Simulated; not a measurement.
# Ga4ErV2, PBE: a self-consistent calculation at fixed positions

Program: an electronic-structure code (development build), plane waves with its own PAW datasets. The cell is strained, with displaced atoms. It was generated, and needn't be a real material.

## Input

Lengths are in Å, energies in eV and positions fractional. Keys for the starting density, mixing and convergence are left out.

```yaml
crystal:
  lattice:
    - [-0.029295, -0.126661, 5.251449]
    - [3.22469, -3.374755, 2.686938]
    - [3.265522, 3.386291, -2.723774]
  atoms:
    - { symbol: Ga, position: [0.333824, 0.977406, 0.619041] }
    - { symbol: Ga, position: [0.260909, 0.405116, 0.982569] }
    - { symbol: Ga, position: [0.708476, 0.976073, 0.397419] }
    - { symbol: Ga, position: [0.744007, 0.57281, 0.009622] }
    - { symbol: Er, position: [0.039273, 0.981562, 0.029707] }
    - { symbol: V, position: [0.740714, 0.489578, 0.485392] }
    - { symbol: V, position: [0.23677, 0.536655, 0.51405] }
kpoints:
  mp_grid: { grid: [5, 4, 4], shift: [0.5, 0.5, 0.5] }
magnetization:
  spin_polarized: false
scf:
  occupations: { method: fermi_dirac }
  lower_state_search: "off"
hamiltonian:
  pseudopotentials: { kind: paw }
  xc: pbe
basis:
  ecutwfc: 420
```

## Result

- Free energy: -33044.7987 eV per cell, -4720.6855 eV per atom (its zero depends on the PAW datasets)
- Energy extrapolated to zero smearing: -33044.4657 eV per cell
- Valence electrons: 100
- k-points at the start of the run: 40
- Spin: not polarised

Electrons near each atom are the smooth valence density's integral over a sphere (radii in Å: Ga 1.40, Er 1.40, V 1.40). The spheres may overlap, only waves up to 11 Å⁻¹ are summed, and the values aren't ionic charges.

| Atom | Electrons |
|---|---|
| Ga 1 | 12.34 |
| Ga 2 | 12.37 |
| Ga 3 | 12.31 |
| Ga 4 | 12.43 |
| Er 5 | 20.18 |
| V 6 | 12.25 |
| V 7 | 12.29 |

Long-wave Fourier components of the smooth valence density, as its integral over the cell times exp(-iG·r), in electrons:

| h k l | d, Å | Re | Im |
|---|---|---|---|
| 0 0 1 | 4.644 | 1.58 | -2.00 |
| 0 1 0 | 4.630 | -0.28 | 5.74 |
| 1 1 -1 | 4.214 | 2.21 | 0.34 |
| 1 0 -1 | 4.103 | 6.04 | -0.55 |
| 1 1 0 | 4.058 | 2.10 | -2.90 |
| 1 0 0 | 4.021 | 7.83 | -3.11 |
| 0 1 -1 | 3.314 | 0.75 | -0.61 |
| 0 1 1 | 3.245 | 2.39 | -5.34 |
| 1 1 -2 | 2.629 | 21.1 | 4.82 |
| 2 1 -1 | 2.623 | 30.8 | -4.31 |
| 1 2 -1 | 2.612 | 24.2 | 2.25 |
| 1 0 -2 | 2.585 | 26.0 | 1.66 |
| 1 2 0 | 2.558 | 16.2 | 0.90 |
| 1 -1 -1 | 2.533 | 21.4 | -1.68 |

This state isn't known to be the ground state.
